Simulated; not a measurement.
# CdGaC2O6, r2SCAN: a self-consistent calculation at fixed positions

Program: an electronic-structure code (development build), plane waves with its own PAW datasets. The cell is a known structure type with other elements put in, then strained and with its atoms displaced. It was generated, and needn't be a real material.

## Input

Lengths are in Å, energies in eV and positions fractional. Keys for the starting density, mixing and convergence are left out.

```yaml
crystal:
  lattice:
    - [2.472471, 4.247287, -0.070026]
    - [-2.442494, 4.229979, -0.075303]
    - [-0.004233, -2.917331, 5.364798]
  atoms:
    - { symbol: Cd, position: [0.991783, 0.989833, 0.991595] }
    - { symbol: Ga, position: [0.500115, 0.460012, 0.487276] }
    - { symbol: C, position: [0.273598, 0.245355, 0.748023] }
    - { symbol: C, position: [0.741729, 0.777401, 0.250427] }
    - { symbol: O, position: [0.777157, 0.760674, 0.838332] }
    - { symbol: O, position: [0.280308, 0.762434, 0.812973] }
    - { symbol: O, position: [0.752193, 0.306669, 0.83901] }
    - { symbol: O, position: [0.257809, 0.21568, 0.163169] }
    - { symbol: O, position: [0.688415, 0.233707, 0.188154] }
    - { symbol: O, position: [0.248822, 0.708045, 0.167481] }
kpoints:
  mp_grid: { grid: [5, 5, 4], shift: [0.5, 0.0, 0.5] }
magnetization:
  spin_polarized: false
scf:
  occupations: { method: gaussian, width: 0.0195 }
  lower_state_search: "off"
hamiltonian:
  pseudopotentials: { kind: paw }
  xc: r2scan
basis:
  ecutwfc: 500
```

## Result

- Free energy: -15935.2226 eV per cell, -1593.5223 eV per atom (its zero depends on the PAW datasets)
- Energy extrapolated to zero smearing: -15935.2221 eV per cell
- Valence electrons: 77
- k-points at the start of the run: 50
- Spin: not polarised

Electrons near each atom are the smooth valence density's integral over a sphere (radii in Å: Cd 1.40, Ga 1.40, C 1.06, O 0.95). The spheres may overlap, only waves up to 11 Å⁻¹ are summed, and the values aren't ionic charges.

| Atom | Electrons |
|---|---|
| Cd 1 | 22.12 |
| Ga 2 | 11.82 |
| C 3 | 2.73 |
| C 4 | 2.76 |
| O 5 | 5.81 |
| O 6 | 5.62 |
| O 7 | 5.64 |
| O 8 | 5.65 |
| O 9 | 5.58 |
| O 10 | 5.66 |

Long-wave Fourier components of the smooth valence density, as its integral over the cell times exp(-iG·r), in electrons:

| h k l | d, Å | Re | Im |
|---|---|---|---|
| 0 0 1 | 5.314 | 21.5 | -0.15 |
| 1 1 -1 | 4.130 | 4.40 | -0.69 |
| 1 0 0 | 4.104 | 2.67 | 0.45 |
| 0 1 0 | 4.077 | 5.41 | -1.28 |
| 1 0 -1 | 3.784 | 27.4 | -2.33 |
| 0 1 -1 | 3.772 | 28.6 | 3.36 |
| 1 1 0 | 3.689 | 28.1 | 5.61 |
| 1 1 -2 | 2.954 | 16.8 | -0.58 |
| 1 0 1 | 2.890 | 17.4 | 3.49 |
| 0 1 1 | 2.876 | 16.0 | 3.23 |
| 0 0 2 | 2.657 | 3.63 | 2.83 |
| 1 0 -2 | 2.572 | 13.9 | -0.12 |
| 0 1 -2 | 2.572 | 9.25 | -0.58 |
| 1 1 1 | 2.506 | 9.56 | -0.34 |

This state isn't known to be the ground state.
